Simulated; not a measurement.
# Rb2F6Sb, r2SCAN: a self-consistent calculation at fixed positions

Program: an electronic-structure code (development build), plane waves with its own PAW datasets. The cell is a known structure type with other elements put in, at an estimated volume. It was generated, and needn't be a real material.

## Input

Lengths are in Å, energies in eV and positions fractional. Keys for the starting density, mixing and convergence are left out.

```yaml
crystal:
  lattice:
    - [5.959473, 0.0, 0.0]
    - [-2.979736, 5.161057, 0.0]
    - [0.0, 0.0, 4.904789]
  atoms:
    - { symbol: Rb, position: [0.3333, 0.6667, 0.695] }
    - { symbol: Rb, position: [0.6667, 0.3333, 0.305] }
    - { symbol: F, position: [0.144, 0.856, 0.213] }
    - { symbol: F, position: [0.144, 0.288, 0.213] }
    - { symbol: F, position: [0.712, 0.856, 0.213] }
    - { symbol: F, position: [0.856, 0.144, 0.787] }
    - { symbol: F, position: [0.288, 0.144, 0.787] }
    - { symbol: F, position: [0.856, 0.712, 0.787] }
    - { symbol: Sb, position: [0.0, 0.0, 0.0] }
kpoints:
  mp_grid: { grid: [4, 4, 4], shift: [0.0, 0.0, 0.0] }
magnetization:
  spin_polarized: false
scf:
  occupations: { method: fermi_dirac }
  lower_state_search: "off"
hamiltonian:
  pseudopotentials: { kind: paw }
  xc: r2scan
basis:
  ecutwfc: 500
```

## Result

- Free energy: -17917.4263 eV per cell, -1990.8251 eV per atom (its zero depends on the PAW datasets)
- Energy extrapolated to zero smearing: -17917.3963 eV per cell
- Valence electrons: 75
- k-points at the start of the run: 24
- Spin: not polarised

Electrons near each atom are the smooth valence density's integral over a sphere (radii in Å: Rb 1.40, F 0.96, Sb 1.40). The spheres may overlap, only waves up to 11 Å⁻¹ are summed, and the values aren't ionic charges.

| Atom | Electrons |
|---|---|
| Rb 1 | 7.46 |
| Rb 2 | 7.46 |
| F 3 | 6.85 |
| F 4 | 6.85 |
| F 5 | 6.85 |
| F 6 | 6.85 |
| F 7 | 6.85 |
| F 8 | 6.85 |
| Sb 9 | 15.50 |

Long-wave Fourier components of the smooth valence density, as its integral over the cell times exp(-iG·r), in electrons:

| h k l | d, Å | Re | Im |
|---|---|---|---|
| 0 1 0 | 5.161 | 18.3 | 0.00 |
| 1 0 0 | 5.161 | 18.3 | 0.00 |
| 1 -1 0 | 5.161 | 18.3 | 0.00 |
| 0 0 1 | 4.905 | 16.1 | 0.00 |
| 1 0 1 | 3.555 | 15.4 | 0.00 |
| 1 0 -1 | 3.555 | 13.0 | 0.00 |
| 0 1 1 | 3.555 | 13.0 | 0.00 |
| 0 1 -1 | 3.555 | 15.4 | 0.00 |
| 1 -1 1 | 3.555 | 13.0 | 0.00 |
| 1 -1 -1 | 3.555 | 15.4 | 0.00 |
| 1 1 0 | 2.980 | 7.93 | 0.00 |
| 1 -2 0 | 2.980 | 7.93 | 0.00 |
| 2 -1 0 | 2.980 | 7.93 | 0.00 |
| 0 2 0 | 2.580 | -9.31 | 0.00 |

This state isn't known to be the ground state.
